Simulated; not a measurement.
# Ge5S4SrLi3Fe6, PBE: a self-consistent calculation at fixed positions

Program: an electronic-structure code (development build), plane waves with its own PAW datasets. The cell is a stack of two films. It was generated, and needn't be a real material.

## Input

Lengths are in Å, energies in eV and positions fractional. Keys for the starting density, mixing and convergence are left out.

```yaml
crystal:
  lattice:
    - [8.427374, -0.005594, 0.005082]
    - [-0.002577, 5.681442, 0.003514]
    - [0.004748, 0.004866, 7.862221]
  atoms:
    - { symbol: Ge, position: [0.273645, 0.874341, 0.316931] }
    - { symbol: S, position: [0.464407, 0.014927, 0.166332] }
    - { symbol: S, position: [0.269315, 0.533913, 0.301363] }
    - { symbol: S, position: [0.085004, 0.999789, 0.162008] }
    - { symbol: S, position: [0.781893, 0.388943, 0.177579] }
    - { symbol: Sr, position: [0.785696, 0.856553, 0.310964] }
    - { symbol: Li, position: [0.020388, 0.383631, 0.321394] }
    - { symbol: Li, position: [0.526082, 0.372318, 0.321549] }
    - { symbol: Ge, position: [0.955284, 0.348579, 0.752703] }
    - { symbol: Ge, position: [0.037278, 0.825379, 0.898615] }
    - { symbol: Ge, position: [0.613903, 0.22146, 0.834714] }
    - { symbol: Ge, position: [0.37313, 0.963034, 0.824597] }
    - { symbol: Fe, position: [0.209788, 0.268175, 0.673896] }
    - { symbol: Fe, position: [0.542181, 0.396817, 0.589792] }
    - { symbol: Li, position: [0.867182, 0.824941, 0.619855] }
    - { symbol: Fe, position: [0.555882, 0.893223, 0.597961] }
    - { symbol: Fe, position: [0.332814, 0.528383, 0.860724] }
    - { symbol: Fe, position: [0.20241, 0.766617, 0.660601] }
    - { symbol: Fe, position: [0.652288, 0.628196, 0.800636] }
kpoints:
  mp_grid: { grid: [2, 3, 3], shift: [0.5, 0.0, 0.5] }
magnetization:
  spin_polarized: false
scf:
  occupations: { method: fermi_dirac }
  lower_state_search: "off"
hamiltonian:
  pseudopotentials: { kind: paw }
  xc: pbe
basis:
  ecutwfc: 420
```

## Result

- Free energy: -56115.1955 eV per cell, -2953.4313 eV per atom (its zero depends on the PAW datasets)
- Energy extrapolated to zero smearing: -56114.6806 eV per cell
- Valence electrons: 209
- k-points at the start of the run: 9
- Spin: not polarised

Electrons near each atom are the smooth valence density's integral over a sphere (radii in Å: Ge 1.40, S 1.32, Sr 1.40, Li 1.40, Fe 1.40). The spheres may overlap, only waves up to 11 Å⁻¹ are summed, and the values aren't ionic charges.

| Atom | Electrons |
|---|---|
| Ge 1 | 13.81 |
| S 2 | 5.38 |
| S 3 | 5.63 |
| S 4 | 5.53 |
| S 5 | 5.25 |
| Sr 6 | 8.10 |
| Li 7 | 2.91 |
| Li 8 | 3.14 |
| Ge 9 | 12.68 |
| Ge 10 | 12.82 |
| Ge 11 | 13.02 |
| Ge 12 | 13.18 |
| Fe 13 | 15.53 |
| Fe 14 | 15.53 |
| Li 15 | 2.78 |
| Fe 16 | 15.52 |
| Fe 17 | 15.43 |
| Fe 18 | 15.67 |
| Fe 19 | 15.53 |

Long-wave Fourier components of the smooth valence density, as its integral over the cell times exp(-iG·r), in electrons:

| h k l | d, Å | Re | Im |
|---|---|---|---|
| 1 0 0 | 8.427 | -29.1 | -27.3 |
| 0 0 1 | 7.862 | -9.15 | 70.8 |
| 1 0 1 | 5.752 | 20.6 | -14.5 |
| 1 0 -1 | 5.745 | 4.14 | 19.8 |
| 0 1 0 | 5.681 | 0.21 | 15.7 |
| 1 -1 0 | 4.713 | -11.4 | -13.2 |
| 1 1 0 | 4.708 | 14.3 | -8.01 |
| 0 1 1 | 4.608 | 4.85 | -18.8 |
| 0 1 -1 | 4.602 | -6.56 | 18.8 |
| 2 0 0 | 4.214 | -5.97 | -21.8 |
| 1 -1 -1 | 4.043 | 0.66 | -10.8 |
| 1 1 1 | 4.043 | 11.9 | 2.54 |
| 1 -1 1 | 4.042 | -3.46 | -7.25 |
| 1 1 -1 | 4.036 | 6.43 | 6.80 |

This state isn't known to be the ground state.
